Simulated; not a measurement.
# Pb4, r2SCAN: a self-consistent calculation at fixed positions

Program: an electronic-structure code (development build), plane waves with its own PAW datasets. The cell is strained, with displaced atoms. It was generated, and needn't be a real material.

## Input

Lengths are in Å, energies in eV and positions fractional. Keys for the starting density, mixing and convergence are left out.

```yaml
crystal:
  lattice:
    - [5.014201, 2.970417, 0.046404]
    - [-1.673161, 2.973467, 0.003404]
    - [3.378217, 0.024727, 5.439041]
  atoms:
    - { symbol: Pb, position: [0.040567, 0.652968, 0.268527] }
    - { symbol: Pb, position: [0.535169, 0.122968, 0.231815] }
    - { symbol: Pb, position: [0.470535, 0.858507, 0.729309] }
    - { symbol: Pb, position: [0.986469, 0.368165, 0.743407] }
kpoints:
  mp_grid: { grid: [4, 6, 4], shift: [0.0, 0.5, 0.5] }
magnetization:
  spin_polarized: false
scf:
  occupations: { method: fermi_dirac }
  lower_state_search: "off"
hamiltonian:
  pseudopotentials: { kind: paw }
  xc: r2scan
basis:
  ecutwfc: 500
```

## Result

- Free energy: -47682.8510 eV per cell, -11920.7128 eV per atom (its zero depends on the PAW datasets)
- Energy extrapolated to zero smearing: -47682.8083 eV per cell
- Valence electrons: 56
- k-points at the start of the run: 48
- Spin: not polarised

Electrons near each atom are the smooth valence density's integral over a sphere (radii in Å: Pb 1.40). The spheres may overlap, only waves up to 11 Å⁻¹ are summed, and the values aren't ionic charges.

| Atom | Electrons |
|---|---|
| Pb 1 | 12.06 |
| Pb 2 | 12.06 |
| Pb 3 | 12.05 |
| Pb 4 | 12.07 |

Long-wave Fourier components of the smooth valence density, as its integral over the cell times exp(-iG·r), in electrons:

| h k l | d, Å | Re | Im |
|---|---|---|---|
| 0 0 1 | 5.417 | -1.94 | 0.04 |
| 1 0 1 | 5.165 | -0.80 | 1.14 |
| 1 0 0 | 5.098 | 0.06 | -1.44 |
| 0 1 0 | 3.255 | 0.79 | 1.31 |
| 0 1 -1 | 3.252 | 0.05 | -0.42 |
| 1 0 2 | 3.091 | 0.25 | 5.71 |
| 1 0 -1 | 3.048 | -1.54 | 0.34 |
| 1 1 0 | 2.973 | -14.7 | 0.78 |
| 1 -1 1 | 2.916 | -17.1 | 0.10 |
| 2 0 1 | 2.913 | -11.6 | 0.71 |
| 0 0 2 | 2.708 | -26.0 | -2.23 |
| 1 1 1 | 2.617 | 22.3 | -0.40 |
| 1 1 -1 | 2.595 | -21.2 | 2.08 |
| 2 0 2 | 2.583 | -21.9 | 0.30 |

This state isn't known to be the ground state.
